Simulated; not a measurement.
# Si2Cs4F12, PBE: a self-consistent calculation at fixed positions

Program: an electronic-structure code (development build), plane waves with its own PAW datasets. The cell is a slab in vacuum. It was generated, and needn't be a real material.

## Input

Lengths are in Å, energies in eV and positions fractional. Keys for the starting density, mixing and convergence are left out.

```yaml
crystal:
  lattice:
    - [6.47983, 0.0, 0.0]
    - [-0.022773, 8.790261, 0.0]
    - [0.0, 0.0, 15.657607]
  atoms:
    - { symbol: Si, position: [0.415227, 0.417938, 0.154779] }
    - { symbol: Si, position: [0.911993, 0.903119, 0.368578] }
    - { symbol: Cs, position: [0.867467, 0.6344, 0.168781] }
    - { symbol: Cs, position: [0.435491, 0.172238, 0.364886] }
    - { symbol: Cs, position: [0.870679, 0.171313, 0.16077] }
    - { symbol: Cs, position: [0.4076, 0.673912, 0.35832] }
    - { symbol: F, position: [0.568306, 0.424663, 0.08009] }
    - { symbol: F, position: [0.077066, 0.903801, 0.279521] }
    - { symbol: F, position: [0.420075, 0.614061, 0.156904] }
    - { symbol: F, position: [0.92975, 0.114978, 0.367992] }
    - { symbol: F, position: [0.661819, 0.917824, 0.071796] }
    - { symbol: F, position: [0.170891, 0.432682, 0.242643] }
    - { symbol: F, position: [0.38292, 0.194653, 0.166888] }
    - { symbol: F, position: [0.887571, 0.686947, 0.35996] }
    - { symbol: F, position: [0.108396, 0.891162, 0.040114] }
    - { symbol: F, position: [0.621713, 0.395182, 0.237018] }
    - { symbol: F, position: [0.166177, 0.400299, 0.081666] }
    - { symbol: F, position: [0.68794, 0.934994, 0.289209] }
kpoints:
  mp_grid: { grid: [3, 2, 1], shift: [0.0, 0.5, 0.0] }
magnetization:
  spin_polarized: false
scf:
  occupations: { method: fermi_dirac }
  lower_state_search: "off"
hamiltonian:
  pseudopotentials: { kind: paw }
  xc: pbe
basis:
  ecutwfc: 420
```

## Result

- Free energy: -33664.5511 eV per cell, -1870.2528 eV per atom (its zero depends on the PAW datasets)
- Energy extrapolated to zero smearing: -33664.3099 eV per cell
- Valence electrons: 128
- k-points at the start of the run: 3
- Spin: not polarised

Electrons near each atom are the smooth valence density's integral over a sphere (radii in Å: Si 1.40, Cs 1.40, F 0.96). The spheres may overlap, only waves up to 11 Å⁻¹ are summed, and the values aren't ionic charges.

| Atom | Electrons |
|---|---|
| Si 1 | 5.86 |
| Si 2 | 4.13 |
| Cs 3 | 6.71 |
| Cs 4 | 6.68 |
| Cs 5 | 6.70 |
| Cs 6 | 6.68 |
| F 7 | 6.85 |
| F 8 | 6.72 |
| F 9 | 6.75 |
| F 10 | 6.67 |
| F 11 | 6.43 |
| F 12 | 6.65 |
| F 13 | 6.65 |
| F 14 | 6.66 |
| F 15 | 6.40 |
| F 16 | 6.72 |
| F 17 | 6.64 |
| F 18 | 6.67 |

Long-wave Fourier components of the smooth valence density, as its integral over the cell times exp(-iG·r), in electrons:

| h k l | d, Å | Re | Im |
|---|---|---|---|
| 0 0 1 | 15.658 | 19.1 | -94.9 |
| 0 1 0 | 8.790 | -1.85 | -0.67 |
| 0 0 2 | 7.829 | -27.5 | -13.2 |
| 0 1 1 | 7.665 | -12.4 | -1.13 |
| 0 1 -1 | 7.665 | -7.92 | -9.03 |
| 1 0 0 | 6.480 | -1.30 | 3.43 |
| 1 0 1 | 5.987 | -1.38 | -2.45 |
| 1 0 -1 | 5.987 | -9.28 | -5.91 |
| 0 1 2 | 5.846 | -5.71 | 22.6 |
| 0 1 -2 | 5.846 | 17.1 | -15.4 |
| 1 -1 0 | 5.222 | 20.9 | 1.95 |
| 0 0 3 | 5.219 | 8.10 | -17.3 |
| 1 1 0 | 5.209 | 7.59 | 20.9 |
| 1 0 2 | 4.992 | -3.85 | 7.46 |

This state isn't known to be the ground state.
